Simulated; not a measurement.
# FeCl2B2, a composed functional: a self-consistent calculation at fixed positions

Program: an electronic-structure code (development build), plane waves with its own PAW datasets. The cell is a known structure type with other elements put in, at an estimated volume. It was generated, and needn't be a real material.

## Input

Lengths are in Å, energies in eV and positions fractional. Keys for the starting density, mixing and convergence are left out.

```yaml
crystal:
  lattice:
    - [0.0, 0.0, 3.5930926]
    - [4.00080749, -2.58087399, 1.7965463]
    - [4.00080749, 2.58087399, -1.7965463]
  atoms:
    - { symbol: Fe, position: [0.0, 0.0, 0.0] }
    - { symbol: Cl, position: [0.5, 0.705, 0.705] }
    - { symbol: Cl, position: [0.5, 0.295, 0.295] }
    - { symbol: B, position: [0.8, 0.7, 0.3] }
    - { symbol: B, position: [0.2, 0.3, 0.7] }
kpoints:
  mp_grid: { grid: [6, 4, 4], shift: [0.0, 0.0, 0.0] }
magnetization:
  spin_polarized: false
scf:
  occupations: { method: fermi_dirac, width: 0.0261 }
  lower_state_search: "off"
hamiltonian:
  pseudopotentials: { kind: paw }
  xc: { exchange: { pbe: 0.87, rpw86: 0.13 }, correlation: lda }
basis:
  ecutwfc: 420
```

## Result

- Free energy: -7024.1117 eV per cell, -1404.8223 eV per atom (its zero depends on the PAW datasets)
- Energy extrapolated to zero smearing: -7024.0928 eV per cell
- Valence electrons: 36
- k-points at the start of the run: 34
- Spin: not polarised

Electrons near each atom are the smooth valence density's integral over a sphere (radii in Å: Fe 1.40, Cl 1.28, B 1.15). The spheres may overlap, only waves up to 11 Å⁻¹ are summed, and the values aren't ionic charges.

| Atom | Electrons |
|---|---|
| Fe 1 | 15.20 |
| Cl 2 | 6.19 |
| Cl 3 | 6.19 |
| B 4 | 2.27 |
| B 5 | 2.27 |

Long-wave Fourier components of the smooth valence density, as its integral over the cell times exp(-iG·r), in electrons:

| h k l | d, Å | Re | Im |
|---|---|---|---|
| 0 0 1 | 4.338 | 9.37 | 0.00 |
| 0 1 0 | 4.338 | 9.37 | 0.00 |
| 0 1 1 | 4.001 | 8.72 | 0.00 |
| 1 0 -1 | 3.278 | 11.2 | 0.00 |
| 1 1 0 | 3.278 | 11.2 | 0.00 |
| 1 0 0 | 2.949 | 5.08 | 0.00 |
| 1 1 -1 | 2.949 | 5.08 | 0.00 |
| 0 1 -1 | 2.581 | 14.5 | 0.00 |
| 1 0 -2 | 2.374 | 14.2 | 0.00 |
| 1 1 1 | 2.374 | 14.2 | 0.00 |
| 1 2 0 | 2.374 | 14.2 | 0.00 |
| 1 -1 -1 | 2.374 | 14.2 | 0.00 |
| 0 1 2 | 2.370 | 12.9 | 0.00 |
| 0 2 1 | 2.370 | 12.9 | 0.00 |

This state isn't known to be the ground state.
